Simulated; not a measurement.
# VN, PBE with spin-orbit coupling: a self-consistent calculation at fixed positions

Program: an electronic-structure code (development build), plane waves with its own PAW datasets. The cell matches entry 1011318 of the Crystallography Open Database, at 0.881 times its volume per atom.

## Input

Lengths are in Å, energies in eV and positions fractional. Keys for the starting density, mixing and convergence are left out.

```yaml
crystal:
  lattice:
    - [0.0, 2.051296, 2.051296]
    - [2.051296, 0.0, 2.051296]
    - [2.051296, 2.051296, 0.0]
  atoms:
    - { symbol: V, position: [0.5, 0.5, 0.5], spin: 2, spin_axis: [0.70711, 0.70711, 0.0] }
    - { symbol: "N", position: [0.0, 0.0, 0.0] }
kpoints:
  mp_grid: { grid: [7, 7, 7], shift: [0.0, 0.0, 0.0] }
magnetization:
  noncollinear: true
  spin_orbit: true
scf:
  occupations: { method: fermi_dirac, width: 0.1402 }
hamiltonian:
  pseudopotentials: { kind: paw_fr }
  xc: pbe
basis:
  ecutwfc: 420
```

## Result

- Free energy: -3298.4989 eV per cell, -1649.2494 eV per atom (its zero depends on the PAW datasets)
- Energy extrapolated to zero smearing: -3298.4457 eV per cell
- Valence electrons: 18
- k-points at the start of the run: 64
- Spin: spinor wavefunctions, with every site's spin moment under 0.01 μB

Electrons near each atom are the smooth valence density's integral over a sphere (radii in Å: V 1.40, N 1.02). The spheres may overlap, only waves up to 11 Å⁻¹ are summed, and the values aren't ionic charges.

| Atom | Electrons |
|---|---|
| V 1 | 13.15 |
| N 2 | 5.10 |

Long-wave Fourier components of the smooth valence density, as its integral over the cell times exp(-iG·r), in electrons:

| h k l | d, Å | Re | Im |
|---|---|---|---|
| 0 0 1 | 2.369 | -4.14 | 0.00 |
| 0 1 0 | 2.369 | -4.14 | 0.00 |
| 1 0 0 | 2.369 | -4.14 | 0.00 |
| 1 1 1 | 2.369 | -4.14 | 0.00 |
| 0 1 1 | 2.051 | 8.04 | 0.00 |
| 1 0 1 | 2.051 | 8.04 | 0.00 |
| 1 1 0 | 2.051 | 8.04 | 0.00 |
| 0 1 -1 | 1.450 | 4.43 | 0.00 |
| 1 0 -1 | 1.450 | 4.43 | 0.00 |
| 1 1 2 | 1.450 | 4.43 | 0.00 |
| 1 2 1 | 1.450 | 4.43 | 0.00 |
| 1 -1 0 | 1.450 | 4.43 | 0.00 |
| 2 1 1 | 1.450 | 4.43 | 0.00 |
| 0 1 2 | 1.237 | -1.92 | 0.00 |

This state isn't known to be the ground state.
